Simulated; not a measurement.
# CuCrS2, r2SCAN: a self-consistent calculation at fixed positions

Program: an electronic-structure code (development build), plane waves with its own PAW datasets. The cell is a known structure type with other elements put in, at an estimated volume. It was generated, and needn't be a real material.

## Input

Lengths are in Å, energies in eV and positions fractional. Keys for the starting density, mixing and convergence are left out.

```yaml
crystal:
  lattice:
    - [1.70946356, 2.96087426, 0.0]
    - [-1.70946356, 2.96087426, 0.0]
    - [-1.70946356, 0.98695471, 6.66915164]
  atoms:
    - { symbol: Cu, position: [0.1527, 0.6946, 0.4581], spin: 1.0 }
    - { symbol: Cr, position: [0.0, 0.0, 0.0], spin: -3.0 }
    - { symbol: S, position: [0.2703, 0.4594, 0.8109] }
    - { symbol: S, position: [0.7324, 0.5352, 0.1972] }
kpoints:
  mp_grid: { grid: [6, 6, 3], shift: [0.0, 0.0, 0.0] }
magnetization:
  spin_polarized: true
scf:
  occupations: { method: fermi_dirac }
hamiltonian:
  pseudopotentials: { kind: paw }
  xc: r2scan
basis:
  ecutwfc: 500
```

## Result

- Free energy: -11828.1478 eV per cell, -2957.0369 eV per atom (its zero depends on the PAW datasets)
- Energy extrapolated to zero smearing: -11828.1473 eV per cell
- Valence electrons: 45
- k-points at the start of the run: 34
- Spin: collinear
- Total spin moment of the cell: about -3.0 μB

Electrons near each atom are the smooth valence density's integral over a sphere (radii in Å: Cu 1.40, Cr 1.40, S 1.32). The spheres may overlap, only waves up to 11 Å⁻¹ are summed, and the values aren't ionic charges. The spin moments are the program's own, from other spheres that don't overlap.

| Atom | Electrons | Spin moment, μB |
|---|---|---|
| Cu 1 | 18.19 | -0.01 |
| Cr 2 | 13.62 | -2.66 |
| S 3 | 5.55 | 0.05 |
| S 4 | 5.54 | 0.01 |

Long-wave Fourier components of the smooth valence density, as its integral over the cell times exp(-iG·r), in electrons:

| h k l | d, Å | Re | Im |
|---|---|---|---|
| 0 0 1 | 6.669 | -0.98 | -4.70 |
| 0 0 2 | 3.335 | 18.4 | 7.87 |
| 0 1 1 | 2.929 | 16.9 | -11.8 |
| 1 0 0 | 2.929 | 16.9 | -11.8 |
| 1 1 0 | 2.929 | 16.9 | 11.8 |
| 0 1 0 | 2.839 | -0.48 | 13.3 |
| 1 0 -1 | 2.839 | -0.48 | 13.3 |
| 1 1 1 | 2.839 | -0.48 | -13.3 |
| 1 1 -1 | 2.548 | 1.31 | -8.52 |
| 0 1 2 | 2.548 | 1.31 | 8.52 |
| 1 0 1 | 2.548 | 1.31 | 8.52 |
| 0 1 -1 | 2.380 | 7.18 | -13.0 |
| 1 0 -2 | 2.380 | 7.18 | -13.0 |
| 1 1 2 | 2.380 | 7.18 | 13.0 |

This state isn't known to be the ground state.
